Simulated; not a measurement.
# Co4Ga4Ba2, PBE: a self-consistent calculation at fixed positions

Program: an electronic-structure code (development build), plane waves with its own PAW datasets. The cell is a known structure type with other elements put in, at an estimated volume. It was generated, and needn't be a real material.

## Input

Lengths are in Å, energies in eV and positions fractional. Keys for the starting density, mixing and convergence are left out.

```yaml
crystal:
  lattice:
    - [3.276385, 2.696717, 0.0]
    - [3.276385, -2.696717, 0.0]
    - [0.0, 0.0, -11.421981]
  atoms:
    - { symbol: Co, position: [0.2038, 0.2038, 0.0] }
    - { symbol: Co, position: [0.7962, 0.7962, 0.5] }
    - { symbol: Co, position: [0.7962, 0.7962, 0.0] }
    - { symbol: Co, position: [0.2038, 0.2038, 0.5] }
    - { symbol: Ga, position: [0.3117, 0.6883, 0.432] }
    - { symbol: Ga, position: [0.6883, 0.3117, 0.932] }
    - { symbol: Ga, position: [0.6883, 0.3117, 0.568] }
    - { symbol: Ga, position: [0.3117, 0.6883, 0.068] }
    - { symbol: Ba, position: [0.2027, 0.7973, 0.75] }
    - { symbol: Ba, position: [0.7973, 0.2027, 0.25] }
kpoints:
  mp_grid: { grid: [4, 4, 2], shift: [0.5, 0.5, 0.5] }
magnetization:
  spin_polarized: false
scf:
  occupations: { method: fermi_dirac }
  lower_state_search: "off"
hamiltonian:
  pseudopotentials: { kind: paw }
  xc: pbe
basis:
  ecutwfc: 420
```

## Result

- Free energy: -47536.4761 eV per cell, -4753.6476 eV per atom (its zero depends on the PAW datasets)
- Energy extrapolated to zero smearing: -47536.3083 eV per cell
- Valence electrons: 140
- k-points at the start of the run: 6
- Spin: not polarised

Electrons near each atom are the smooth valence density's integral over a sphere (radii in Å: Co 1.39, Ga 1.40, Ba 1.40). The spheres may overlap, only waves up to 11 Å⁻¹ are summed, and the values aren't ionic charges.

| Atom | Electrons |
|---|---|
| Co 1 | 16.90 |
| Co 2 | 16.90 |
| Co 3 | 16.90 |
| Co 4 | 16.90 |
| Ga 5 | 12.54 |
| Ga 6 | 12.54 |
| Ga 7 | 12.54 |
| Ga 8 | 12.54 |
| Ba 9 | 7.39 |
| Ba 10 | 7.39 |

Long-wave Fourier components of the smooth valence density, as its integral over the cell times exp(-iG·r), in electrons:

| h k l | d, Å | Re | Im |
|---|---|---|---|
| 0 0 2 | 5.711 | 78.5 | 0.00 |
| 0 1 0 | 4.164 | 3.78 | 0.00 |
| 1 0 0 | 4.164 | 3.78 | 0.00 |
| 0 1 1 | 3.912 | 6.10 | 0.00 |
| 0 1 -1 | 3.912 | -6.10 | 0.00 |
| 1 0 1 | 3.912 | -6.10 | 0.00 |
| 1 0 -1 | 3.912 | 6.10 | 0.00 |
| 0 1 2 | 3.365 | 3.29 | 0.00 |
| 0 1 -2 | 3.365 | 3.29 | 0.00 |
| 1 0 2 | 3.365 | 3.29 | 0.00 |
| 1 0 -2 | 3.365 | 3.29 | 0.00 |
| 1 1 0 | 3.276 | 1.93 | 0.00 |
| 0 0 4 | 2.856 | 50.1 | 0.00 |
| 1 1 2 | 2.842 | -24.1 | 0.00 |

This state isn't known to be the ground state.
